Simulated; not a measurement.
# Sr2F8Zn2P2BaPb, PBEsol: a self-consistent calculation at fixed positions

Program: an electronic-structure code (development build), plane waves with its own PAW datasets. The cell is a stack of two films. It was generated, and needn't be a real material.

## Input

Lengths are in Å, energies in eV and positions fractional. Keys for the starting density, mixing and convergence are left out.

```yaml
crystal:
  lattice:
    - [4.408088, 0.013136, 0.020989]
    - [-0.310045, -6.767346, -0.003219]
    - [0.043833, 0.002481, 9.421831]
  atoms:
    - { symbol: Sr, position: [0.056629, 0.509464, 0.365689] }
    - { symbol: Sr, position: [0.516114, 0.775025, 0.115161] }
    - { symbol: F, position: [0.017116, 0.63201, 0.116081] }
    - { symbol: F, position: [0.527336, 0.671295, 0.353816] }
    - { symbol: Zn, position: [0.033302, 0.175669, 0.118219] }
    - { symbol: Zn, position: [0.530287, 0.127946, 0.354939] }
    - { symbol: P, position: [0.630573, 0.307204, 0.120452] }
    - { symbol: P, position: [0.099617, 0.9714, 0.371128] }
    - { symbol: F, position: [0.272857, 0.911689, 0.70329] }
    - { symbol: F, position: [0.797038, 0.296652, 0.691752] }
    - { symbol: F, position: [0.101821, 0.23157, 0.923364] }
    - { symbol: F, position: [0.621745, 0.087695, 0.859545] }
    - { symbol: F, position: [0.686719, 0.755723, 0.608254] }
    - { symbol: F, position: [0.026448, 0.690464, 0.852452] }
    - { symbol: Ba, position: [0.401018, 0.506364, 0.765593] }
    - { symbol: Pb, position: [0.022172, 0.085978, 0.586396] }
kpoints:
  mp_grid: { grid: [4, 3, 2], shift: [0.5, 0.0, 0.5] }
magnetization:
  spin_polarized: false
scf:
  occupations: { method: fermi_dirac }
  lower_state_search: "off"
hamiltonian:
  pseudopotentials: { kind: paw }
  xc: pbesol
basis:
  ecutwfc: 420
```

## Result

- Free energy: -39050.1230 eV per cell, -2440.6327 eV per atom (its zero depends on the PAW datasets)
- Energy extrapolated to zero smearing: -39050.0287 eV per cell
- Valence electrons: 134
- k-points at the start of the run: 12
- Spin: not polarised

Electrons near each atom are the smooth valence density's integral over a sphere (radii in Å: Sr 1.40, F 0.96, Zn 1.40, P 1.39, Ba 1.40, Pb 1.40). The spheres may overlap, only waves up to 11 Å⁻¹ are summed, and the values aren't ionic charges.

| Atom | Electrons |
|---|---|
| Sr 1 | 8.05 |
| Sr 2 | 8.04 |
| F 3 | 6.68 |
| F 4 | 6.70 |
| Zn 5 | 11.74 |
| Zn 6 | 11.45 |
| P 7 | 4.55 |
| P 8 | 4.87 |
| F 9 | 6.66 |
| F 10 | 6.70 |
| F 11 | 6.66 |
| F 12 | 6.53 |
| F 13 | 6.63 |
| F 14 | 6.67 |
| Ba 15 | 7.45 |
| Pb 16 | 12.37 |

Long-wave Fourier components of the smooth valence density, as its integral over the cell times exp(-iG·r), in electrons:

| h k l | d, Å | Re | Im |
|---|---|---|---|
| 0 0 1 | 9.421 | -1.92 | 0.98 |
| 0 1 0 | 6.766 | 11.2 | -7.20 |
| 0 1 -1 | 5.497 | -7.72 | -7.56 |
| 0 1 1 | 5.495 | -6.87 | 0.80 |
| 0 0 2 | 4.711 | -12.2 | -4.39 |
| 1 0 0 | 4.403 | 10.5 | -0.37 |
| 1 0 1 | 4.003 | 7.21 | 0.59 |
| 1 0 -1 | 3.974 | 8.85 | -9.32 |
| 0 1 -2 | 3.867 | 3.06 | 2.67 |
| 0 1 2 | 3.865 | 7.88 | -9.11 |
| 1 -1 0 | 3.775 | -5.02 | 10.7 |
| 1 1 0 | 3.611 | 0.19 | -12.7 |
| 1 -1 1 | 3.515 | -1.60 | 6.22 |
| 1 -1 -1 | 3.494 | -8.30 | 1.20 |

This state isn't known to be the ground state.
